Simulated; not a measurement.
# Eu2Cl2O4H4, LDA: a self-consistent calculation at fixed positions

Program: an electronic-structure code (development build), plane waves with its own PAW datasets. The cell is strained, with displaced atoms. It was generated, and needn't be a real material.

## Input

Lengths are in Å, energies in eV and positions fractional. Keys for the starting density, mixing and convergence are left out.

```yaml
crystal:
  lattice:
    - [6.217536, 0.003508, 0.009699]
    - [0.002154, 3.819202, 0.008477]
    - [-2.542111, 0.012545, 6.31699]
  atoms:
    - { symbol: Eu, position: [0.301199, 0.25506, 0.131393] }
    - { symbol: Eu, position: [0.701822, 0.738708, 0.866954] }
    - { symbol: Cl, position: [0.251275, 0.747261, 0.441508] }
    - { symbol: Cl, position: [0.749599, 0.250633, 0.560392] }
    - { symbol: O, position: [0.103858, 0.756543, 0.915992] }
    - { symbol: O, position: [0.906378, 0.262521, 0.085608] }
    - { symbol: O, position: [0.559238, 0.732852, 0.144262] }
    - { symbol: O, position: [0.427729, 0.256486, 0.835547] }
    - { symbol: H, position: [0.072905, 0.757557, 0.761981] }
    - { symbol: H, position: [0.924352, 0.229907, 0.222857] }
    - { symbol: H, position: [0.69123, 0.743218, 0.32134] }
    - { symbol: H, position: [0.311638, 0.240906, 0.692532] }
kpoints:
  mp_grid: { grid: [3, 5, 3], shift: [0.5, 0.0, 0.0] }
magnetization:
  spin_polarized: false
scf:
  occupations: { method: fermi_dirac, width: 0.1011 }
  lower_state_search: "off"
hamiltonian:
  pseudopotentials: { kind: paw }
  xc: lda
basis:
  ecutwfc: 420
```

## Result

- Free energy: -21503.4729 eV per cell, -1791.9561 eV per atom (its zero depends on the PAW datasets)
- Energy extrapolated to zero smearing: -21502.5739 eV per cell
- Valence electrons: 76
- k-points at the start of the run: 23
- Spin: not polarised

Electrons near each atom are the smooth valence density's integral over a sphere (radii in Å: Eu 1.40, Cl 1.28, O 0.95, H 0.66). The spheres may overlap, only waves up to 11 Å⁻¹ are summed, and the values aren't ionic charges.

| Atom | Electrons |
|---|---|
| Eu 1 | 14.66 |
| Eu 2 | 14.65 |
| Cl 3 | 6.19 |
| Cl 4 | 6.19 |
| O 5 | 5.80 |
| O 6 | 5.89 |
| O 7 | 5.65 |
| O 8 | 5.79 |
| H 9 | 0.97 |
| H 10 | 1.21 |
| H 11 | 0.64 |
| H 12 | 1.02 |

Long-wave Fourier components of the smooth valence density, as its integral over the cell times exp(-iG·r), in electrons:

| h k l | d, Å | Re | Im |
|---|---|---|---|
| 0 0 1 | 6.321 | 24.1 | 0.58 |
| 1 0 0 | 5.772 | -9.00 | -0.65 |
| 1 0 -1 | 5.371 | 11.2 | -0.07 |
| 0 1 0 | 3.819 | -2.12 | -0.08 |
| 1 0 1 | 3.641 | -13.5 | -0.50 |
| 1 0 -2 | 3.345 | 13.3 | -0.19 |
| 0 1 1 | 3.275 | -10.6 | 0.56 |
| 0 1 -1 | 3.262 | 8.18 | 0.02 |
| 1 1 0 | 3.189 | -9.43 | -0.88 |
| 1 -1 0 | 3.181 | 11.2 | -0.68 |
| 0 0 2 | 3.160 | 3.18 | -0.57 |
| 1 -1 -1 | 3.114 | 8.95 | -0.59 |
| 1 1 -1 | 3.111 | -9.04 | -0.74 |
| 2 0 -1 | 3.096 | -5.01 | 0.81 |

This state isn't known to be the ground state.
